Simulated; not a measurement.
# S4Cu2Al2, PBE: a self-consistent calculation at fixed positions

Program: an electronic-structure code (development build), plane waves with its own PAW datasets. The cell is a known structure type with other elements put in, then strained and with its atoms displaced. It was generated, and needn't be a real material.

## Input

Lengths are in Å, energies in eV and positions fractional. Keys for the starting density, mixing and convergence are left out.

```yaml
crystal:
  lattice:
    - [-0.058248, 5.523341, -0.041378]
    - [5.479225, -0.058248, -0.036926]
    - [2.746957, 2.773412, -5.412649]
  atoms:
    - { symbol: S, position: [0.372208, 0.374295, 0.744088] }
    - { symbol: S, position: [0.630282, 0.132278, 0.24608] }
    - { symbol: S, position: [0.86687, 0.871442, 0.753504] }
    - { symbol: S, position: [0.13092, 0.628693, 0.247345] }
    - { symbol: Cu, position: [0.003157, 0.007343, 0.995577] }
    - { symbol: Cu, position: [0.755333, 0.259483, 0.494674] }
    - { symbol: Al, position: [0.498489, 0.501372, 0.003167] }
    - { symbol: Al, position: [0.250384, 0.744938, 0.504061] }
kpoints:
  mp_grid: { grid: [4, 4, 4], shift: [0.5, 0.5, 0.0] }
magnetization:
  spin_polarized: false
scf:
  occupations: { method: fermi_dirac }
  lower_state_search: "off"
hamiltonian:
  pseudopotentials: { kind: paw }
  xc: pbe
basis:
  ecutwfc: 420
```

## Result

- Free energy: -17939.7838 eV per cell, -2242.4730 eV per atom (its zero depends on the PAW datasets)
- Energy extrapolated to zero smearing: -17939.7838 eV per cell
- Valence electrons: 68
- k-points at the start of the run: 32
- Spin: not polarised

Electrons near each atom are the smooth valence density's integral over a sphere (radii in Å: S 1.32, Cu 1.40, Al 1.40). The spheres may overlap, only waves up to 11 Å⁻¹ are summed, and the values aren't ionic charges.

| Atom | Electrons |
|---|---|
| S 1 | 5.44 |
| S 2 | 5.42 |
| S 3 | 5.43 |
| S 4 | 5.45 |
| Cu 5 | 18.60 |
| Cu 6 | 18.60 |
| Al 7 | 2.18 |
| Al 8 | 2.14 |

Long-wave Fourier components of the smooth valence density, as the integral over the cell of the density times exp(-iG·r), in electrons:

| h k l | d, Å | Re | Im |
|---|---|---|---|
| 0 0 1 | 5.373 | 0.13 | -0.09 |
| 1 0 1 | 4.942 | 15.6 | -15.2 |
| 0 1 1 | 4.908 | 16.0 | 15.4 |
| 1 0 0 | 4.881 | 15.9 | 15.3 |
| 0 1 0 | 4.853 | 14.3 | -16.2 |
| 1 -1 0 | 3.931 | 0.00 | 0.23 |
| 1 1 1 | 3.848 | 0.02 | -0.47 |
| 1 -1 1 | 3.174 | 30.6 | 13.3 |
| 1 -1 -1 | 3.171 | 30.9 | -11.7 |
| 1 1 2 | 3.159 | 31.1 | -12.1 |
| 1 1 0 | 3.099 | 30.5 | 8.76 |
| 1 0 2 | 3.026 | 13.6 | 15.0 |
| 0 1 2 | 3.017 | 14.2 | -13.9 |
| 1 0 -1 | 2.984 | 13.3 | -14.7 |

This state isn't known to be the ground state.
